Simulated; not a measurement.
# H2Si2Ca, r2SCAN: a self-consistent calculation at fixed positions

Program: an electronic-structure code (development build), plane waves with its own PAW datasets. The cell is a known structure type with other elements put in, at an estimated volume. It was generated, and needn't be a real material.

## Input

Lengths are in Å, energies in eV and positions fractional. Keys for the starting density, mixing and convergence are left out.

```yaml
crystal:
  lattice:
    - [2.242347, 3.883854, 0.0]
    - [-2.242347, 3.883854, 0.0]
    - [0.0, 0.0, 4.679035]
  atoms:
    - { symbol: H, position: [0.3333, 0.3334, 0.0976] }
    - { symbol: H, position: [0.6667, 0.6666, 0.9024] }
    - { symbol: Si, position: [0.3333, 0.3334, 0.4589] }
    - { symbol: Si, position: [0.6667, 0.6666, 0.5411] }
    - { symbol: Ca, position: [0.0, 0.0, 0.0] }
kpoints:
  mp_grid: { grid: [5, 5, 4], shift: [0.0, 0.0, 0.5] }
magnetization:
  spin_polarized: false
scf:
  occupations: { method: gaussian, width: 0.0771 }
  lower_state_search: "off"
hamiltonian:
  pseudopotentials: { kind: paw }
  xc: r2scan
basis:
  ecutwfc: 500
```

## Result

- Free energy: -3131.5879 eV per cell, -626.3176 eV per atom (its zero depends on the PAW datasets)
- Energy extrapolated to zero smearing: -3131.5840 eV per cell
- Valence electrons: 20
- k-points at the start of the run: 30
- Spin: not polarised

Electrons near each atom are the smooth valence density's integral over a sphere (radii in Å: H 0.66, Si 1.40, Ca 1.40). The spheres may overlap, only waves up to 11 Å⁻¹ are summed, and the values aren't ionic charges.

| Atom | Electrons |
|---|---|
| H 1 | 0.66 |
| H 2 | 0.66 |
| Si 3 | 3.23 |
| Si 4 | 3.23 |
| Ca 5 | 8.32 |

Long-wave Fourier components of the smooth valence density, as its integral over the cell times exp(-iG·r), in electrons:

| h k l | d, Å | Re | Im |
|---|---|---|---|
| 0 0 1 | 4.679 | 4.14 | 0.00 |
| 0 1 0 | 3.884 | 4.01 | 0.00 |
| 1 0 0 | 3.884 | 4.01 | 0.00 |
| 1 1 0 | 3.884 | 4.01 | 0.00 |
| 0 1 1 | 2.989 | 4.89 | 0.00 |
| 0 1 -1 | 2.989 | 6.98 | 0.00 |
| 1 0 1 | 2.989 | 4.89 | 0.00 |
| 1 0 -1 | 2.989 | 6.98 | 0.00 |
| 1 1 1 | 2.989 | 6.98 | 0.00 |
| 1 1 -1 | 2.989 | 4.89 | 0.00 |
| 0 0 2 | 2.340 | 5.40 | 0.00 |
| 1 -1 0 | 2.242 | 5.68 | 0.00 |
| 1 2 0 | 2.242 | 5.68 | 0.00 |
| 2 1 0 | 2.242 | 5.68 | 0.00 |

This state isn't known to be the ground state.
